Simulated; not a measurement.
# Al2IrS4, r2SCAN: a self-consistent calculation at fixed positions

Program: an electronic-structure code (development build), plane waves with its own PAW datasets. The cell is a known structure type with other elements put in, at an estimated volume. It was generated, and needn't be a real material.

## Input

Lengths are in Å, energies in eV and positions fractional. Keys for the starting density, mixing and convergence are left out.

```yaml
crystal:
  lattice:
    - [0.0, 5.389537, 0.0]
    - [5.389537, 0.0, 0.0]
    - [2.694768, 2.694768, -5.070395]
  atoms:
    - { symbol: Al, position: [0.75, 0.25, 0.5] }
    - { symbol: Ir, position: [0.0, 0.0, 0.0] }
    - { symbol: S, position: [0.403, 0.413, 0.724] }
    - { symbol: S, position: [0.587, 0.127, 0.276] }
    - { symbol: S, position: [0.873, 0.863, 0.724] }
    - { symbol: S, position: [0.137, 0.597, 0.276] }
    - { symbol: Al, position: [0.5, 0.5, 0.0] }
kpoints:
  mp_grid: { grid: [4, 4, 4], shift: [0.0, 0.0, 0.0] }
magnetization:
  spin_polarized: false
scf:
  occupations: { method: fermi_dirac, width: 0.0294 }
  lower_state_search: "off"
hamiltonian:
  pseudopotentials: { kind: paw }
  xc: r2scan
basis:
  ecutwfc: 500
```

## Result

- Free energy: -16656.5558 eV per cell, -2379.5080 eV per atom (its zero depends on the PAW datasets)
- Energy extrapolated to zero smearing: -16656.5435 eV per cell
- Valence electrons: 47
- k-points at the start of the run: 14
- Spin: not polarised

Electrons near each atom are the smooth valence density's integral over a sphere (radii in Å: Al 1.40, Ir 1.40, S 1.32). The spheres may overlap, only waves up to 11 Å⁻¹ are summed, and the values aren't ionic charges.

| Atom | Electrons |
|---|---|
| Al 1 | 2.50 |
| Ir 2 | 15.70 |
| S 3 | 5.46 |
| S 4 | 5.46 |
| S 5 | 5.46 |
| S 6 | 5.46 |
| Al 7 | 2.55 |

Long-wave Fourier components of the smooth valence density, as its integral over the cell times exp(-iG·r), in electrons:

| h k l | d, Å | Re | Im |
|---|---|---|---|
| 0 0 1 | 5.070 | 10.9 | 0.00 |
| 0 1 0 | 4.759 | 10.6 | -0.99 |
| 0 1 1 | 4.759 | 10.6 | 0.99 |
| 1 0 0 | 4.759 | 10.6 | 0.99 |
| 1 0 1 | 4.759 | 10.6 | -0.99 |
| 1 -1 0 | 3.811 | 12.1 | 0.00 |
| 1 1 1 | 3.811 | 12.1 | 0.00 |
| 1 1 2 | 3.046 | 11.0 | -10.5 |
| 1 -1 1 | 3.046 | 11.0 | 10.5 |
| 1 -1 -1 | 3.046 | 11.0 | -10.5 |
| 1 1 0 | 3.046 | 11.0 | 10.5 |
| 0 1 2 | 2.864 | 10.2 | -0.40 |
| 1 0 2 | 2.864 | 10.2 | 0.40 |
| 0 1 -1 | 2.864 | 10.2 | 0.40 |

This state isn't known to be the ground state.
